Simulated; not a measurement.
# Nb2S8Cd2, r2SCAN: a self-consistent calculation at fixed positions

Program: an electronic-structure code (development build), plane waves with its own PAW datasets. The cell is a known structure type with other elements put in, then strained and with its atoms displaced. It was generated, and needn't be a real material.

## Input

Lengths are in Å, energies in eV and positions fractional. Keys for the starting density, mixing and convergence are left out.

```yaml
crystal:
  lattice:
    - [4.217668, 6.573416, 0.002534]
    - [4.216555, -6.572702, -8.7e-05]
    - [3.98263, -0.000574, -4.567774]
  atoms:
    - { symbol: Nb, position: [0.097206, 0.888754, 0.742147] }
    - { symbol: Nb, position: [0.9192, 0.123037, 0.231093] }
    - { symbol: S, position: [0.785112, 0.7241, 0.215603] }
    - { symbol: S, position: [0.290149, 0.236614, 0.27748] }
    - { symbol: S, position: [0.21347, 0.256892, 0.817163] }
    - { symbol: S, position: [0.7133, 0.78375, 0.720351] }
    - { symbol: S, position: [0.055786, 0.643635, 0.649205] }
    - { symbol: S, position: [0.362546, 0.942778, 0.857175] }
    - { symbol: S, position: [0.941302, 0.362557, 0.35042] }
    - { symbol: S, position: [0.631675, 0.0603, 0.167196] }
    - { symbol: Cd, position: [0.63522, 0.398508, 0.733063] }
    - { symbol: Cd, position: [0.377501, 0.63084, 0.24391] }
kpoints:
  mp_grid: { grid: [3, 3, 4], shift: [0.0, 0.0, 0.0] }
magnetization:
  spin_polarized: false
scf:
  occupations: { method: cold, width: 0.0223 }
  lower_state_search: "off"
hamiltonian:
  pseudopotentials: { kind: paw }
  xc: r2scan
basis:
  ecutwfc: 500
```

## Result

- Free energy: -32915.6474 eV per cell, -2742.9706 eV per atom (its zero depends on the PAW datasets)
- Energy extrapolated to zero smearing: -32915.6473 eV per cell
- Valence electrons: 114
- k-points at the start of the run: 19
- Spin: not polarised

Electrons near each atom are the smooth valence density's integral over a sphere (radii in Å: Nb 1.40, S 1.32, Cd 1.40). The spheres may overlap, only waves up to 11 Å⁻¹ are summed, and the values aren't ionic charges.

| Atom | Electrons |
|---|---|
| Nb 1 | 11.61 |
| Nb 2 | 11.71 |
| S 3 | 5.35 |
| S 4 | 5.35 |
| S 5 | 5.50 |
| S 6 | 5.34 |
| S 7 | 5.53 |
| S 8 | 5.28 |
| S 9 | 5.41 |
| S 10 | 5.30 |
| Cd 11 | 18.55 |
| Cd 12 | 18.52 |

Long-wave Fourier components of the smooth valence density, as its integral over the cell times exp(-iG·r), in electrons:

| h k l | d, Å | Re | Im |
|---|---|---|---|
| 1 -1 0 | 6.573 | 8.19 | -0.54 |
| 1 0 0 | 5.725 | -3.98 | 0.10 |
| 0 1 0 | 5.723 | -7.19 | 1.72 |
| 0 1 1 | 5.489 | 9.61 | -1.07 |
| 1 0 1 | 5.488 | -12.2 | -1.49 |
| 0 0 1 | 4.569 | 0.43 | -0.70 |
| 1 1 1 | 4.212 | -0.48 | -0.43 |
| 1 -1 -1 | 3.752 | -45.6 | 1.82 |
| 1 -1 1 | 3.751 | 47.7 | 4.91 |
| 2 -1 0 | 3.609 | 10.8 | 0.04 |
| 1 -2 0 | 3.608 | 6.64 | 3.17 |
| 1 -2 -1 | 3.547 | 6.77 | 1.48 |
| 2 -1 1 | 3.547 | -4.60 | -2.44 |
| 2 0 1 | 3.546 | 43.5 | -0.39 |

This state isn't known to be the ground state.
